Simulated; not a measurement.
# Cl8Pd2Ag4, a composed functional: a self-consistent calculation at fixed positions

Program: an electronic-structure code (development build), plane waves with its own PAW datasets. The cell is strained, with displaced atoms. It was generated, and needn't be a real material.

## Input

Lengths are in Å, energies in eV and positions fractional. Keys for the starting density, mixing and convergence are left out.

```yaml
crystal:
  lattice:
    - [5.132674, 4.080593, 0.074808]
    - [5.071749, -4.004254, 0.012193]
    - [-0.069667, -0.062825, -8.258895]
  atoms:
    - { symbol: Cl, position: [0.743666, 0.791637, 0.989947] }
    - { symbol: Cl, position: [0.743789, 0.721027, 0.509154] }
    - { symbol: Cl, position: [0.235929, 0.21609, 0.995999] }
    - { symbol: Cl, position: [0.298968, 0.246018, 0.478153] }
    - { symbol: Pd, position: [0.025083, 0.018698, 0.009894] }
    - { symbol: Pd, position: [0.508264, 0.517987, 0.469719] }
    - { symbol: Ag, position: [0.010234, 0.496626, 0.728927] }
    - { symbol: Ag, position: [0.505149, 0.970866, 0.242063] }
    - { symbol: Ag, position: [0.018968, 0.489509, 0.243207] }
    - { symbol: Ag, position: [0.460857, 0.046379, 0.727947] }
    - { symbol: Cl, position: [0.832642, 0.153782, 0.806276] }
    - { symbol: Cl, position: [0.688722, 0.325693, 0.261475] }
    - { symbol: Cl, position: [0.199259, 0.835684, 0.256189] }
    - { symbol: Cl, position: [0.275136, 0.695407, 0.706401] }
kpoints:
  mp_grid: { grid: [3, 3, 2], shift: [0.0, 0.5, 0.0] }
magnetization:
  spin_polarized: false
scf:
  occupations: { method: gaussian, width: 0.0919 }
  lower_state_search: "off"
hamiltonian:
  pseudopotentials: { kind: paw }
  xc:
    exchange: { pbe: { weight: 1.0, kappa: 0.978, mu: 0.1279 } }
    correlation: pbe
basis:
  ecutwfc: 420
```

## Result

- Free energy: -52356.7526 eV per cell, -3739.7680 eV per atom (its zero depends on the PAW datasets)
- Energy extrapolated to zero smearing: -52356.7526 eV per cell
- Valence electrons: 168
- k-points at the start of the run: 10
- Spin: not polarised

Electrons near each atom are the smooth valence density's integral over a sphere (radii in Å: Cl 1.28, Pd 1.40, Ag 1.40). The spheres may overlap, only waves up to 11 Å⁻¹ are summed, and the values aren't ionic charges.

| Atom | Electrons |
|---|---|
| Cl 1 | 6.11 |
| Cl 2 | 6.22 |
| Cl 3 | 6.37 |
| Cl 4 | 6.18 |
| Pd 5 | 17.56 |
| Pd 6 | 17.23 |
| Ag 7 | 17.90 |
| Ag 8 | 17.94 |
| Ag 9 | 17.80 |
| Ag 10 | 17.84 |
| Cl 11 | 6.31 |
| Cl 12 | 6.19 |
| Cl 13 | 6.22 |
| Cl 14 | 6.17 |

Long-wave Fourier components of the smooth valence density, as its integral over the cell times exp(-iG·r), in electrons:

| h k l | d, Å | Re | Im |
|---|---|---|---|
| 0 0 1 | 8.257 | -3.05 | -5.06 |
| 1 0 0 | 6.382 | 0.08 | -8.96 |
| 0 1 0 | 6.291 | 2.60 | -2.91 |
| 1 0 -1 | 5.105 | 30.2 | -4.62 |
| 1 1 0 | 5.101 | -34.4 | -7.13 |
| 0 1 1 | 5.007 | 39.7 | -3.10 |
| 0 1 -1 | 5.000 | 29.9 | -7.72 |
| 1 0 1 | 4.996 | 35.8 | 4.96 |
| 1 1 -1 | 4.373 | 8.62 | 1.34 |
| 1 1 1 | 4.308 | -3.75 | -6.45 |
| 0 0 2 | 4.129 | -30.5 | -4.06 |
| 1 -1 0 | 4.042 | -23.2 | -2.16 |
| 1 -1 -1 | 3.652 | 4.01 | 5.04 |
| 1 -1 1 | 3.609 | 2.61 | 2.45 |

This state isn't known to be the ground state.
